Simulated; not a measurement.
# BaRu2Sb2O8, r2SCAN: a self-consistent calculation at fixed positions

Program: an electronic-structure code (development build), plane waves with its own PAW datasets. The cell is a known structure type with other elements put in, at an estimated volume. It was generated, and needn't be a real material.

## Input

Lengths are in Å, energies in eV and positions fractional. Keys for the starting density, mixing and convergence are left out.

```yaml
crystal:
  lattice:
    - [5.157834, 0.0, 0.0]
    - [-2.578917, 4.466816, 0.0]
    - [0.0, -2.977874, 8.066216]
  atoms:
    - { symbol: Ba, position: [0.0, 0.0, 0.0] }
    - { symbol: Ru, position: [0.17014, 0.34028, 0.51042] }
    - { symbol: Ru, position: [0.82986, 0.65972, 0.48958] }
    - { symbol: Sb, position: [0.42524, 0.85058, 0.27582] }
    - { symbol: Sb, position: [0.57476, 0.14942, 0.72418] }
    - { symbol: O, position: [0.35475, 0.7096, 0.06435] }
    - { symbol: O, position: [0.64525, 0.2904, 0.93565] }
    - { symbol: O, position: [0.13106, 0.56702, 0.34428] }
    - { symbol: O, position: [0.77726, 0.90832, 0.34428] }
    - { symbol: O, position: [0.43596, 0.21322, 0.34428] }
    - { symbol: O, position: [0.86894, 0.43298, 0.65572] }
    - { symbol: O, position: [0.22274, 0.09168, 0.65572] }
    - { symbol: O, position: [0.56404, 0.78678, 0.65572] }
kpoints:
  mp_grid: { grid: [4, 4, 3], shift: [0.0, 0.5, 0.0] }
magnetization:
  spin_polarized: false
scf:
  occupations: { method: cold, width: 0.048 }
  lower_state_search: "off"
hamiltonian:
  pseudopotentials: { kind: paw }
  xc: r2scan
basis:
  ecutwfc: 500
```

## Result

- Free energy: -35284.2985 eV per cell, -2714.1768 eV per atom (its zero depends on the PAW datasets)
- Energy extrapolated to zero smearing: -35284.2985 eV per cell
- Valence electrons: 120
- k-points at the start of the run: 24
- Spin: not polarised

Electrons near each atom are the smooth valence density's integral over a sphere (radii in Å: Ba 1.40, Ru 1.40, Sb 1.40, O 0.95). The spheres may overlap, only waves up to 11 Å⁻¹ are summed, and the values aren't ionic charges.

| Atom | Electrons |
|---|---|
| Ba 1 | 7.26 |
| Ru 2 | 15.15 |
| Ru 3 | 15.15 |
| Sb 4 | 15.50 |
| Sb 5 | 15.50 |
| O 6 | 5.87 |
| O 7 | 5.87 |
| O 8 | 5.89 |
| O 9 | 5.89 |
| O 10 | 5.89 |
| O 11 | 5.89 |
| O 12 | 5.89 |
| O 13 | 5.89 |

Long-wave Fourier components of the smooth valence density, as its integral over the cell times exp(-iG·r), in electrons:

| h k l | d, Å | Re | Im |
|---|---|---|---|
| 0 0 1 | 8.066 | -34.2 | 0.00 |
| 0 1 -1 | 4.393 | -9.50 | 0.00 |
| 1 0 0 | 4.393 | -9.50 | 0.00 |
| 1 -1 0 | 4.393 | -9.51 | 0.00 |
| 0 1 0 | 4.190 | 3.99 | 0.00 |
| 1 0 -1 | 4.190 | 3.99 | 0.00 |
| 1 -1 1 | 4.190 | 3.97 | 0.00 |
| 0 0 2 | 4.033 | 4.27 | 0.00 |
| 1 0 1 | 3.593 | -20.4 | 0.00 |
| 1 -1 -1 | 3.593 | -20.4 | 0.00 |
| 0 1 -2 | 3.593 | -20.4 | 0.00 |
| 0 1 1 | 3.282 | 29.7 | 0.00 |
| 1 0 -2 | 3.282 | 29.7 | 0.00 |
| 1 -1 2 | 3.282 | 29.7 | 0.00 |

This state isn't known to be the ground state.
